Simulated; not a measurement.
# F6TiRb2K, PBEsol: a self-consistent calculation at fixed positions

Program: an electronic-structure code (development build), plane waves with its own PAW datasets. The cell is disordered. It was generated, and needn't be a real material.

## Input

Lengths are in Å, energies in eV and positions fractional. Keys for the starting density, mixing and convergence are left out.

```yaml
crystal:
  lattice:
    - [6.69847, -0.620886, -0.37036]
    - [0.09102, 4.45751, -0.767098]
    - [-0.213346, 0.505839, 5.991662]
  atoms:
    - { symbol: F, position: [0.778956, 0.954137, 0.713372] }
    - { symbol: F, position: [0.36959, 0.029316, 0.113725] }
    - { symbol: F, position: [0.200486, 0.460838, 0.20518] }
    - { symbol: F, position: [0.767636, 0.075521, 0.460461] }
    - { symbol: F, position: [0.744394, 0.57257, 0.601606] }
    - { symbol: F, position: [0.983896, 0.471907, 0.353672] }
    - { symbol: Ti, position: [0.121495, 0.379909, 0.753162] }
    - { symbol: Rb, position: [0.979777, 0.94555, 0.122635] }
    - { symbol: Rb, position: [0.409215, 0.838867, 0.516152] }
    - { symbol: K, position: [0.587444, 0.40392, 0.943729] }
kpoints:
  mp_grid: { grid: [3, 4, 3], shift: [0.0, 0.5, 0.0] }
magnetization:
  spin_polarized: false
scf:
  occupations: { method: fermi_dirac }
  lower_state_search: "off"
hamiltonian:
  pseudopotentials: { kind: paw }
  xc: pbesol
basis:
  ecutwfc: 420
```

## Result

- Free energy: -15219.0742 eV per cell, -1521.9074 eV per atom (its zero depends on the PAW datasets)
- Energy extrapolated to zero smearing: -15218.8307 eV per cell
- Valence electrons: 81
- k-points at the start of the run: 18
- Spin: not polarised

Electrons near each atom are the smooth valence density's integral over a sphere (radii in Å: F 0.96, Ti 1.40, Rb 1.40, K 1.40). The spheres may overlap, only waves up to 11 Å⁻¹ are summed, and the values aren't ionic charges.

| Atom | Electrons |
|---|---|
| F 1 | 6.62 |
| F 2 | 6.63 |
| F 3 | 6.62 |
| F 4 | 6.59 |
| F 5 | 6.60 |
| F 6 | 6.60 |
| Ti 7 | 10.27 |
| Rb 8 | 7.54 |
| Rb 9 | 7.51 |
| K 10 | 7.86 |

Long-wave Fourier components of the smooth valence density, as the integral over the cell of the density times exp(-iG·r), in electrons:

| h k l | d, Å | Re | Im |
|---|---|---|---|
| 1 0 0 | 6.688 | 7.91 | 3.13 |
| 0 0 1 | 5.962 | -5.24 | 0.98 |
| 1 0 -1 | 4.699 | 7.80 | -8.01 |
| 0 1 0 | 4.496 | -3.19 | -4.90 |
| 1 0 1 | 4.238 | -13.9 | -14.6 |
| 1 -1 0 | 3.859 | -3.98 | 10.9 |
| 0 1 -1 | 3.762 | -0.18 | -3.38 |
| 1 1 0 | 3.615 | -11.1 | 2.82 |
| 0 1 1 | 3.438 | 1.24 | -9.65 |
| 2 0 0 | 3.344 | -6.76 | -0.59 |
| 1 1 -1 | 3.288 | 3.96 | 5.57 |
| 1 -1 1 | 3.270 | 4.93 | -3.43 |
| 1 -1 -1 | 3.210 | 14.2 | -19.8 |
| 2 0 -1 | 3.055 | -0.03 | 2.10 |

This state isn't known to be the ground state.
